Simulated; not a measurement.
# BrNd2, r2SCAN: a self-consistent calculation at fixed positions

Program: an electronic-structure code (development build), plane waves with its own PAW datasets. The system is an isolated atom, molecule or cluster in a periodic box.

## Input

Lengths are in Å, energies in eV and positions fractional. Keys for the starting density, mixing and convergence are left out.

```yaml
crystal:
  lattice:
    - [15.861423, 0.0, 0.0]
    - [0.0, 15.861423, 0.0]
    - [0.0, 0.0, 15.861423]
  atoms:
    - { symbol: Br, position: [0.5, 0.5, 0.5] }
    - { symbol: Nd, position: [0.394584337, 0.532347069, 0.652226716] }
    - { symbol: Nd, position: [0.673080573, 0.499070972, 0.433949234] }
kpoints:
  mp_grid: { grid: [1, 1, 1], shift: [0.0, 0.0, 0.0] }
magnetization:
  spin_polarized: false
scf:
  occupations: { method: fermi_dirac }
hamiltonian:
  pseudopotentials: { kind: paw }
  xc: r2scan
basis:
  ecutwfc: 500
```

## Result

- Free energy: -17474.0266 eV per cell, -5824.6755 eV per atom (its zero depends on the PAW datasets)
- Energy extrapolated to zero smearing: -17473.5663 eV per cell
- Valence electrons: 35
- k-points at the start of the run: 1
- Spin: not polarised

Electrons near each atom are the smooth valence density's integral over a sphere (radii in Å: Br 1.40, Nd 1.40). The spheres may overlap, only waves up to 11 Å⁻¹ are summed, and the values aren't ionic charges.

| Atom | Electrons |
|---|---|
| Br 1 | 6.12 |
| Nd 2 | 11.41 |
| Nd 3 | 11.41 |

Long-wave Fourier components of the smooth valence density, as its integral over the cell times exp(-iG·r), in electrons:

| h k l | d, Å | Re | Im |
|---|---|---|---|
| 0 0 1 | 15.861 | -26.9 | 5.56 |
| 0 1 0 | 15.861 | -33.4 | 2.62 |
| 1 0 0 | 15.861 | -23.7 | 3.64 |
| 0 1 1 | 11.216 | 23.6 | -6.57 |
| 0 1 -1 | 11.216 | 27.9 | 3.69 |
| 1 0 1 | 11.216 | 29.1 | -11.7 |
| 1 0 -1 | 11.216 | 6.97 | 0.02 |
| 1 1 0 | 11.216 | 24.3 | -5.68 |
| 1 -1 0 | 11.216 | 21.0 | -1.64 |
| 1 1 1 | 9.158 | -27.1 | 13.6 |
| 1 1 -1 | 9.158 | -9.37 | 0.12 |
| 1 -1 1 | 9.158 | -28.5 | 8.89 |
| 1 -1 -1 | 9.158 | -4.19 | 0.34 |
| 0 0 2 | 7.931 | 10.4 | -2.52 |

This state isn't known to be the ground state.
